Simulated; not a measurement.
# Ce6Pd6Mg6, PBE: a self-consistent calculation at fixed positions

Program: an electronic-structure code (development build), plane waves with its own PAW datasets. The cell is a slab in vacuum. It was generated, and needn't be a real material.

## Input

Lengths are in Å, energies in eV and positions fractional. Keys for the starting density, mixing and convergence are left out.

```yaml
crystal:
  lattice:
    - [7.752795, 0.0, 0.0]
    - [3.844392, -6.702351, 0.0]
    - [0.0, 0.0, 15.541756]
  atoms:
    - { symbol: Ce, position: [0.416641, 0.581589, 0.067877] }
    - { symbol: Ce, position: [0.424185, 0.574727, 0.331959] }
    - { symbol: Ce, position: [0.000696, 0.41944, 0.06782] }
    - { symbol: Ce, position: [0.00698, 0.419062, 0.331636] }
    - { symbol: Ce, position: [0.589248, 0.000347, 0.06455] }
    - { symbol: Ce, position: [0.587974, 0.992251, 0.330667] }
    - { symbol: Pd, position: [0.000515, 0.996565, 0.063695] }
    - { symbol: Pd, position: [0.005526, 0.996267, 0.329087] }
    - { symbol: Mg, position: [0.767346, 0.23713, 0.197523] }
    - { symbol: Mg, position: [0.773631, 0.235897, 0.463249] }
    - { symbol: Mg, position: [0.002884, 0.757773, 0.199898] }
    - { symbol: Mg, position: [0.016619, 0.761207, 0.464339] }
    - { symbol: Mg, position: [0.231013, 0.008917, 0.196376] }
    - { symbol: Mg, position: [0.23803, 0.002438, 0.462284] }
    - { symbol: Pd, position: [0.339212, 0.330139, 0.199761] }
    - { symbol: Pd, position: [0.338227, 0.334924, 0.463149] }
    - { symbol: Pd, position: [0.672048, 0.667154, 0.194502] }
    - { symbol: Pd, position: [0.67721, 0.659394, 0.462023] }
kpoints:
  mp_grid: { grid: [3, 3, 1], shift: [0.0, 0.0, 0.0] }
magnetization:
  spin_polarized: false
scf:
  occupations: { method: fermi_dirac }
  lower_state_search: "off"
hamiltonian:
  pseudopotentials: { kind: paw }
  xc: pbe
basis:
  ecutwfc: 420
```

## Result

- Free energy: -92836.4460 eV per cell, -5157.5803 eV per atom (its zero depends on the PAW datasets)
- Energy extrapolated to zero smearing: -92835.4556 eV per cell
- Valence electrons: 240
- k-points at the start of the run: 5
- Spin: not polarised

Electrons near each atom are the smooth valence density's integral over a sphere (radii in Å: Ce 1.40, Pd 1.40, Mg 1.40). The spheres may overlap, only waves up to 11 Å⁻¹ are summed, and the values aren't ionic charges.

| Atom | Electrons |
|---|---|
| Ce 1 | 9.27 |
| Ce 2 | 9.27 |
| Ce 3 | 9.27 |
| Ce 4 | 9.28 |
| Ce 5 | 9.26 |
| Ce 6 | 9.27 |
| Pd 7 | 17.15 |
| Pd 8 | 17.30 |
| Mg 9 | 9.01 |
| Mg 10 | 8.85 |
| Mg 11 | 9.02 |
| Mg 12 | 8.85 |
| Mg 13 | 9.00 |
| Mg 14 | 8.86 |
| Pd 15 | 17.26 |
| Pd 16 | 17.13 |
| Pd 17 | 17.26 |
| Pd 18 | 17.13 |

Long-wave Fourier components of the smooth valence density, as the integral over the cell of the density times exp(-iG·r), in electrons:

| h k l | d, Å | Re | Im |
|---|---|---|---|
| 0 0 1 | 15.542 | -19.7 | -143 |
| 0 0 2 | 7.771 | 13.1 | -4.95 |
| 1 0 0 | 6.725 | 8.84 | 0.03 |
| 0 1 0 | 6.702 | 5.85 | -0.15 |
| 1 1 0 | 6.697 | 7.23 | 1.15 |
| 1 0 1 | 6.172 | 7.44 | -4.68 |
| 1 0 -1 | 6.172 | 7.51 | 7.07 |
| 0 1 1 | 6.154 | 9.15 | -3.75 |
| 0 1 -1 | 6.154 | 9.48 | 5.02 |
| 1 1 1 | 6.151 | 7.92 | -4.20 |
| 1 1 -1 | 6.151 | 6.71 | 4.85 |
| 0 0 3 | 5.181 | -37.2 | -42.1 |
| 1 0 2 | 5.085 | 2.49 | 2.34 |
| 1 0 -2 | 5.085 | 0.07 | -1.79 |

This state isn't known to be the ground state. Spin polarisation was switched off, and a magnetic state may lie much lower.
